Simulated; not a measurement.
# Sn2Mn2Ba2, PBEsol +U: a self-consistent calculation at fixed positions

Program: an electronic-structure code (development build), plane waves with its own PAW datasets. The cell is a known structure type with other elements put in, then strained and with its atoms displaced. It was generated, and needn't be a real material.

## Input

Lengths are in Å, energies in eV and positions fractional. Keys for the starting density, mixing and convergence are left out.

```yaml
crystal:
  lattice:
    - [4.662009, 0.006041, 0.000596]
    - [0.006041, 4.655518, -0.00246]
    - [0.000996, -0.004115, 7.848674]
  atoms:
    - { symbol: Sn, position: [0.23858, 0.208443, 0.714644] }
    - { symbol: Sn, position: [0.736633, 0.767204, 0.295839] }
    - { symbol: Mn, position: [0.795624, 0.218705, 0.497545], spin: 4.5, spin_axis: [-0.03164, 0.78371, 0.62032] }
    - { symbol: Mn, position: [0.275319, 0.723694, 0.511243], spin: 4.5, spin_axis: [0.35457, 0.23484, -0.90506] }
    - { symbol: Ba, position: [0.268718, 0.269212, 0.178108] }
    - { symbol: Ba, position: [0.759559, 0.724565, 0.851259] }
kpoints:
  mp_grid: { grid: [4, 4, 3], shift: [0.0, 0.5, 0.5] }
magnetization:
  noncollinear: true
  spin_orbit: false
scf:
  occupations: { method: fermi_dirac }
hamiltonian:
  pseudopotentials: { kind: paw }
  xc: pbesol
  hubbard:
    projectors: all-electron-ortho-atomic
    sites: [{ species: Mn, l: d, u_eff: 3.86 }]
basis:
  ecutwfc: 420
```

## Result

- Free energy: -31360.9046 eV per cell, -5226.8174 eV per atom (its zero depends on the PAW datasets)
- Energy extrapolated to zero smearing: -31360.8846 eV per cell
- Valence electrons: 78
- k-points at the start of the run: 48
- Spin: spinor wavefunctions
- Total spin moment of the cell: about (0.1, 0.4, -0.1) μB

Electrons near each atom are the smooth valence density's integral over a sphere (radii in Å: Sn 1.40, Mn 1.40, Ba 1.40). The spheres may overlap, only waves up to 11 Å⁻¹ are summed, and the values aren't ionic charges. The spin moments are the program's own, under a smooth weight round each atom that overlaps its neighbours', so an atom can show some of a neighbour's spin and they needn't add up to the total.

| Atom | Electrons | Spin moment (x, y, z), μB |
|---|---|---|
| Sn 1 | 12.46 | 0.00, 0.00, 0.00 |
| Sn 2 | 12.49 | 0.00, 0.00, 0.00 |
| Mn 3 | 13.97 | -0.90, 1.49, 3.70 |
| Mn 4 | 13.94 | 1.00, -1.19, -3.80 |
| Ba 5 | 7.43 | 0.00, 0.00, 0.00 |
| Ba 6 | 7.41 | 0.00, 0.00, 0.00 |

Eigenvalues of the Hubbard occupation matrices (spin and orbital together):

- Mn 3 3d: 0.05 0.06 0.07 0.09 0.11 0.98 0.99 0.99 0.99 0.99
- Mn 4 3d: 0.05 0.07 0.07 0.09 0.09 0.99 0.99 0.99 0.99 0.99

Long-wave Fourier components of the smooth valence density, as its integral over the cell times exp(-iG·r), in electrons:

| h k l | d, Å | Re | Im |
|---|---|---|---|
| 0 0 1 | 7.849 | -26.0 | 0.19 |
| 1 0 0 | 4.662 | 1.08 | -0.33 |
| 0 1 0 | 4.655 | 2.73 | 0.34 |
| 1 0 1 | 4.009 | 10.3 | 2.66 |
| 1 0 -1 | 4.008 | -13.3 | -1.66 |
| 0 1 -1 | 4.006 | -11.5 | -1.18 |
| 0 1 1 | 4.002 | 7.45 | 1.29 |
| 0 0 2 | 3.924 | 1.03 | 0.75 |
| 1 1 0 | 3.299 | -3.50 | -3.08 |
| 1 -1 0 | 3.290 | 5.43 | 7.67 |
| 1 1 -1 | 3.042 | -24.1 | 0.41 |
| 1 1 1 | 3.040 | -16.4 | 2.68 |
| 1 -1 1 | 3.035 | 22.0 | -9.50 |
| 1 -1 -1 | 3.033 | 15.0 | -7.85 |

This state isn't known to be the ground state.
